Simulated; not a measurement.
# Ru2Ge8Mg2, PBE: a self-consistent calculation at fixed positions

Program: an electronic-structure code (development build), plane waves with its own PAW datasets. The cell is a known structure type with other elements put in, then strained and with its atoms displaced. It was generated, and needn't be a real material.

## Input

Lengths are in Å, energies in eV and positions fractional. Keys for the starting density, mixing and convergence are left out.

```yaml
crystal:
  lattice:
    - [-0.106584, 6.094026, -0.079778]
    - [6.303828, -0.106584, 0.038706]
    - [3.06655, 3.059824, -5.085909]
  atoms:
    - { symbol: Ru, position: [0.251326, 0.251166, 0.484581] }
    - { symbol: Ru, position: [0.749016, 0.765086, 0.50233] }
    - { symbol: Ge, position: [0.704844, 0.522522, 0.262089] }
    - { symbol: Ge, position: [0.505676, 0.031511, 0.283874] }
    - { symbol: Ge, position: [0.028761, 0.204926, 0.273498] }
    - { symbol: Ge, position: [0.185951, 0.695449, 0.299671] }
    - { symbol: Ge, position: [0.799763, 0.295273, 0.706246] }
    - { symbol: Ge, position: [0.972382, 0.80586, 0.707129] }
    - { symbol: Ge, position: [0.461073, 0.965843, 0.73663] }
    - { symbol: Ge, position: [0.292216, 0.476597, 0.70879] }
    - { symbol: Mg, position: [0.990553, 0.963383, 0.015511] }
    - { symbol: Mg, position: [0.507743, 0.490584, 0.993785] }
kpoints:
  mp_grid: { grid: [4, 4, 4], shift: [0.5, 0.5, 0.0] }
magnetization:
  spin_polarized: false
scf:
  occupations: { method: fermi_dirac }
  lower_state_search: "off"
hamiltonian:
  pseudopotentials: { kind: paw }
  xc: pbe
basis:
  ecutwfc: 420
```

## Result

- Free energy: -49965.3372 eV per cell, -4163.7781 eV per atom (its zero depends on the PAW datasets)
- Energy extrapolated to zero smearing: -49965.2973 eV per cell
- Valence electrons: 164
- k-points at the start of the run: 32
- Spin: not polarised

Electrons near each atom are the smooth valence density's integral over a sphere (radii in Å: Ru 1.40, Ge 1.40, Mg 1.40). The spheres may overlap, only waves up to 11 Å⁻¹ are summed, and the values aren't ionic charges.

| Atom | Electrons |
|---|---|
| Ru 1 | 15.65 |
| Ru 2 | 15.58 |
| Ge 3 | 13.05 |
| Ge 4 | 13.07 |
| Ge 5 | 13.13 |
| Ge 6 | 13.05 |
| Ge 7 | 13.00 |
| Ge 8 | 13.18 |
| Ge 9 | 13.03 |
| Ge 10 | 12.96 |
| Mg 11 | 9.44 |
| Mg 12 | 9.53 |

Long-wave Fourier components of the smooth valence density, as its integral over the cell times exp(-iG·r), in electrons:

| h k l | d, Å | Re | Im |
|---|---|---|---|
| 0 1 0 | 5.378 | 0.79 | 1.08 |
| 0 1 1 | 5.322 | -3.61 | 1.09 |
| 1 0 1 | 5.279 | -3.72 | 1.22 |
| 1 0 0 | 5.160 | 1.68 | -1.30 |
| 0 0 1 | 5.064 | -28.8 | -1.92 |
| 1 -1 0 | 4.455 | 15.8 | -3.24 |
| 1 1 1 | 4.306 | 14.7 | -0.20 |
| 1 -1 1 | 3.391 | -4.16 | -4.98 |
| 1 -1 -1 | 3.301 | 2.08 | -1.73 |
| 1 1 2 | 3.297 | -0.45 | 1.01 |
| 1 1 0 | 3.264 | -4.09 | 2.26 |
| 0 2 1 | 3.150 | 0.21 | 1.97 |
| 2 0 1 | 3.045 | 0.54 | -2.60 |
| 0 1 -1 | 2.990 | 2.17 | -0.17 |

This state isn't known to be the ground state.
